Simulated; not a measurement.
# KF6RhRb2, a composed functional: a self-consistent calculation at fixed positions

Program: an electronic-structure code (development build), plane waves with its own PAW datasets. The cell is strained, with displaced atoms. It was generated, and needn't be a real material.

## Input

Lengths are in Å, energies in eV and positions fractional. Keys for the starting density, mixing and convergence are left out.

```yaml
crystal:
  lattice:
    - [0.006895, 4.266522, 4.266614]
    - [4.332874, -0.026283, 4.299792]
    - [4.307975, 4.274801, -0.001384]
  atoms:
    - { symbol: K, position: [0.507961, 0.503807, 0.494413] }
    - { symbol: F, position: [0.767234, 0.224484, 0.228394] }
    - { symbol: F, position: [0.227505, 0.775382, 0.22422] }
    - { symbol: F, position: [0.228984, 0.76745, 0.769517] }
    - { symbol: F, position: [0.773072, 0.227778, 0.772409] }
    - { symbol: F, position: [0.226767, 0.217618, 0.774127] }
    - { symbol: F, position: [0.775852, 0.781493, 0.218295] }
    - { symbol: Rh, position: [0.998318, 0.001659, 0.997759] }
    - { symbol: Rb, position: [0.248776, 0.251048, 0.254261] }
    - { symbol: Rb, position: [0.75412, 0.762271, 0.741504] }
kpoints:
  mp_grid: { grid: [4, 4, 4], shift: [0.0, 0.0, 0.5] }
magnetization:
  spin_polarized: false
scf:
  occupations: { method: fermi_dirac }
  lower_state_search: "off"
hamiltonian:
  pseudopotentials: { kind: paw }
  xc: { exchange: rpbe, correlation: lyp }
basis:
  ecutwfc: 420
```

## Result

- Free energy: -19373.2845 eV per cell, -1937.3285 eV per atom (its zero depends on the PAW datasets)
- Energy extrapolated to zero smearing: -19373.2845 eV per cell
- Valence electrons: 86
- k-points at the start of the run: 32
- Spin: not polarised

Electrons near each atom are the smooth valence density's integral over a sphere (radii in Å: K 1.40, F 0.96, Rh 1.40, Rb 1.40). The spheres may overlap, only waves up to 11 Å⁻¹ are summed, and the values aren't ionic charges.

| Atom | Electrons |
|---|---|
| K 1 | 8.05 |
| F 2 | 6.74 |
| F 3 | 6.75 |
| F 4 | 6.73 |
| F 5 | 6.76 |
| F 6 | 6.77 |
| F 7 | 6.78 |
| Rh 8 | 17.05 |
| Rb 9 | 7.47 |
| Rb 10 | 7.47 |

Long-wave Fourier components of the smooth valence density, as its integral over the cell times exp(-iG·r), in electrons:

| h k l | d, Å | Re | Im |
|---|---|---|---|
| 0 1 0 | 4.992 | 13.6 | 0.04 |
| 0 0 1 | 4.953 | 12.3 | 0.04 |
| 1 1 1 | 4.951 | 12.8 | 0.59 |
| 1 0 0 | 4.941 | 12.5 | 0.47 |
| 0 1 1 | 4.317 | 20.9 | 0.42 |
| 1 1 0 | 4.284 | 21.2 | 0.51 |
| 1 0 1 | 4.284 | 21.0 | 0.50 |
| 1 2 1 | 3.052 | 14.4 | -2.04 |
| 1 -1 0 | 3.047 | 14.0 | 0.30 |
| 0 1 -1 | 3.041 | 14.4 | -0.39 |
| 1 1 2 | 3.034 | 14.0 | -0.09 |
| 1 0 -1 | 3.030 | 14.0 | -0.53 |
| 2 1 1 | 3.017 | 14.0 | -0.04 |
| 0 2 1 | 2.610 | 4.54 | -0.17 |

This state isn't known to be the ground state.
